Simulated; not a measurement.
# CdSnNa2S4, PBE: a self-consistent calculation at fixed positions

Program: an electronic-structure code (development build), plane waves with its own PAW datasets. The cell matches entry 7011307 of the Crystallography Open Database, at 0.979 times its volume per atom.

## Input

Lengths are in Å, energies in eV and positions fractional. Keys for the starting density, mixing and convergence are left out.

```yaml
crystal:
  lattice:
    - [4.607755, 4.676757, 0.0]
    - [4.607755, -4.676757, 0.0]
    - [4.614804, 0.0, -4.642276]
  atoms:
    - { symbol: Cd, position: [0.0054, 0.9946, 0.5] }
    - { symbol: Sn, position: [0.25505, 0.74495, 0.0] }
    - { symbol: Na, position: [0.7966, 0.2034, 0.0] }
    - { symbol: Na, position: [0.5373, 0.4627, 0.5] }
    - { symbol: S, position: [0.6156, 0.8502, 0.9741] }
    - { symbol: S, position: [0.1498, 0.3844, 0.0259] }
    - { symbol: S, position: [0.3335, 0.0803, 0.5618] }
    - { symbol: S, position: [0.9197, 0.6665, 0.4382] }
kpoints:
  mp_grid: { grid: [4, 4, 4], shift: [0.0, 0.0, 0.0] }
magnetization:
  spin_polarized: false
scf:
  occupations: { method: fermi_dirac }
  lower_state_search: "off"
hamiltonian:
  pseudopotentials: { kind: paw }
  xc: pbe
basis:
  ecutwfc: 420
```

## Result

- Free energy: -20865.8033 eV per cell, -2608.2254 eV per atom (its zero depends on the PAW datasets)
- Energy extrapolated to zero smearing: -20865.8033 eV per cell
- Valence electrons: 76
- k-points at the start of the run: 24
- Spin: not polarised

Electrons near each atom are the smooth valence density's integral over a sphere (radii in Å: Cd 1.40, Sn 1.40, Na 1.40, S 1.32). The spheres may overlap, only waves up to 11 Å⁻¹ are summed, and the values aren't ionic charges.

| Atom | Electrons |
|---|---|
| Cd 1 | 18.84 |
| Sn 2 | 12.49 |
| Na 3 | 8.23 |
| Na 4 | 8.36 |
| S 5 | 5.41 |
| S 6 | 5.41 |
| S 7 | 5.41 |
| S 8 | 5.41 |

Long-wave Fourier components of the smooth valence density, as its integral over the cell times exp(-iG·r), in electrons:

| h k l | d, Å | Re | Im |
|---|---|---|---|
| 0 1 1 | 5.363 | -8.76 | 7.50 |
| 1 0 1 | 5.363 | -8.76 | -7.50 |
| 0 1 0 | 5.357 | 12.5 | 5.01 |
| 1 0 0 | 5.357 | 12.5 | -5.01 |
| 1 -1 0 | 4.677 | 7.00 | 0.28 |
| 0 0 1 | 4.642 | -5.46 | 0.00 |
| 1 1 1 | 4.608 | -5.50 | 0.00 |
| 1 -1 1 | 3.295 | -34.0 | 20.3 |
| 1 -1 -1 | 3.295 | -34.0 | 20.3 |
| 0 2 1 | 3.282 | -35.4 | 3.39 |
| 2 0 1 | 3.282 | -35.4 | -3.39 |
| 1 1 2 | 3.273 | 25.3 | 0.00 |
| 1 1 0 | 3.268 | 25.3 | 0.00 |
| 1 -2 -1 | 2.815 | -11.7 | -0.90 |

This state isn't known to be the ground state.
